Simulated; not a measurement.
# Pb2I2F2, Hartree-Fock: a self-consistent calculation at fixed positions

Program: an electronic-structure code (development build), plane waves with its own PAW datasets. The cell is strained, with displaced atoms. It was generated, and needn't be a real material.

## Input

Lengths are in Å, energies in eV and positions fractional. Keys for the starting density, mixing and convergence are left out.

```yaml
crystal:
  lattice:
    - [4.284539, -0.038287, 0.082207]
    - [-0.038287, 4.327576, 0.015132]
    - [0.170724, 0.031425, 8.96152]
  atoms:
    - { symbol: Pb, position: [0.270748, 0.201764, 0.173] }
    - { symbol: Pb, position: [0.759824, 0.775637, 0.82486] }
    - { symbol: I, position: [0.226828, 0.241122, 0.681739] }
    - { symbol: I, position: [0.752074, 0.702515, 0.364235] }
    - { symbol: F, position: [0.768021, 0.255971, 0.975832] }
    - { symbol: F, position: [0.242723, 0.738774, 0.98436] }
kpoints:
  mp_grid: { grid: [3, 3, 1], shift: [0, 0, 0] }
magnetization:
  spin_polarized: false
scf:
  occupations: { method: methfessel_paxton, width: 0.1958 }
hamiltonian:
  pseudopotentials: { kind: paw }
  xc: hf
basis:
  ecutwfc: 420
```

## Result

The hybrid ran on the mesh above. Its free energy and density were then corrected to a 4×4×2 mesh, by adding the change that a PBE run showed between the two meshes.

- Free energy: -40046.6594 eV per cell, -6674.4432 eV per atom (its zero depends on the PAW datasets)
- Valence electrons: 76
- k-points at the start of the run: 5
- Spin: not polarised

Electrons near each atom are the smooth valence density's integral over a sphere (radii in Å: Pb 1.40, I 1.40, F 0.96). The spheres may overlap, only waves up to 11 Å⁻¹ are summed, and the values aren't ionic charges.

| Atom | Electrons |
|---|---|
| Pb 1 | 11.54 |
| Pb 2 | 11.65 |
| I 3 | 15.19 |
| I 4 | 15.10 |
| F 5 | 6.81 |
| F 6 | 6.81 |

Long-wave Fourier components of the smooth valence density, as its integral over the cell times exp(-iG·r), in electrons:

| h k l | d, Å | Re | Im |
|---|---|---|---|
| 0 0 1 | 8.956 | 8.16 | 4.40 |
| 0 0 2 | 4.478 | -9.55 | 6.19 |
| 0 1 0 | 4.327 | 0.65 | -0.23 |
| 1 0 0 | 4.282 | 2.41 | 0.18 |
| 1 0 1 | 3.922 | 3.69 | 0.04 |
| 0 1 1 | 3.908 | 7.90 | -0.33 |
| 0 1 -1 | 3.885 | -1.30 | -4.67 |
| 1 0 -1 | 3.807 | -3.97 | -6.21 |
| 1 0 2 | 3.156 | -31.4 | 5.35 |
| 0 1 2 | 3.123 | -32.0 | 0.71 |
| 0 1 -2 | 3.100 | 26.6 | 9.72 |
| 1 -1 0 | 3.071 | 23.2 | -4.09 |
| 1 0 -2 | 3.037 | 30.7 | 4.41 |
| 1 1 0 | 3.017 | -23.1 | -4.76 |

This state isn't known to be the ground state.
